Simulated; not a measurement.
# RhLa2In8, r2SCAN: a self-consistent calculation at fixed positions

Program: an electronic-structure code (development build), plane waves with its own PAW datasets. The cell is a known structure type with other elements put in, at an estimated volume. It was generated, and needn't be a real material.

## Input

Lengths are in Å, energies in eV and positions fractional. Keys for the starting density, mixing and convergence are left out.

```yaml
crystal:
  lattice:
    - [4.73491543, 0.0, 0.0]
    - [0.0, 4.73491543, 0.0]
    - [0.0, 0.0, 12.38765022]
  atoms:
    - { symbol: Rh, position: [0.0, 0.0, 0.5] }
    - { symbol: La, position: [0.0, 0.0, 0.80526] }
    - { symbol: La, position: [0.0, 0.0, 0.19474] }
    - { symbol: In, position: [0.5, 0.0, 0.0] }
    - { symbol: In, position: [0.0, 0.5, 0.0] }
    - { symbol: In, position: [0.0, 0.5, 0.61836] }
    - { symbol: In, position: [0.5, 0.0, 0.61836] }
    - { symbol: In, position: [0.0, 0.5, 0.38164] }
    - { symbol: In, position: [0.5, 0.0, 0.38164] }
    - { symbol: In, position: [0.5, 0.5, 0.80366] }
    - { symbol: In, position: [0.5, 0.5, 0.19634] }
kpoints:
  mp_grid: { grid: [4, 4, 2], shift: [0.5, 0.5, 0.5] }
magnetization:
  spin_polarized: false
scf:
  occupations: { method: fermi_dirac }
  lower_state_search: "off"
hamiltonian:
  pseudopotentials: { kind: paw }
  xc: r2scan
basis:
  ecutwfc: 500
```

## Result

- Free energy: -63845.7125 eV per cell, -5804.1557 eV per atom (its zero depends on the PAW datasets)
- Energy extrapolated to zero smearing: -63845.6512 eV per cell
- Valence electrons: 143
- k-points at the start of the run: 3
- Spin: not polarised

Electrons near each atom are the smooth valence density's integral over a sphere (radii in Å: Rh 1.40, La 1.40, In 1.40). The spheres may overlap, only waves up to 11 Å⁻¹ are summed, and the values aren't ionic charges.

| Atom | Electrons |
|---|---|
| Rh 1 | 16.30 |
| La 2 | 8.25 |
| La 3 | 8.25 |
| In 4 | 11.43 |
| In 5 | 11.43 |
| In 6 | 11.50 |
| In 7 | 11.50 |
| In 8 | 11.50 |
| In 9 | 11.50 |
| In 10 | 11.45 |
| In 11 | 11.45 |

Long-wave Fourier components of the smooth valence density, as its integral over the cell times exp(-iG·r), in electrons:

| h k l | d, Å | Re | Im |
|---|---|---|---|
| 0 0 1 | 12.388 | -13.1 | 0.00 |
| 0 0 2 | 6.194 | 10.9 | 0.00 |
| 0 1 0 | 4.735 | 7.82 | 0.00 |
| 1 0 0 | 4.735 | 7.82 | 0.00 |
| 0 1 1 | 4.423 | -15.8 | 0.00 |
| 0 1 -1 | 4.423 | -15.8 | 0.00 |
| 1 0 1 | 4.423 | -15.8 | 0.00 |
| 1 0 -1 | 4.423 | -15.8 | 0.00 |
| 0 0 3 | 4.129 | 2.26 | 0.00 |
| 0 1 2 | 3.762 | 18.3 | 0.00 |
| 0 1 -2 | 3.762 | 18.3 | 0.00 |
| 1 0 2 | 3.762 | 18.3 | 0.00 |
| 1 0 -2 | 3.762 | 18.3 | 0.00 |
| 1 1 0 | 3.348 | -12.1 | 0.00 |

This state isn't known to be the ground state.
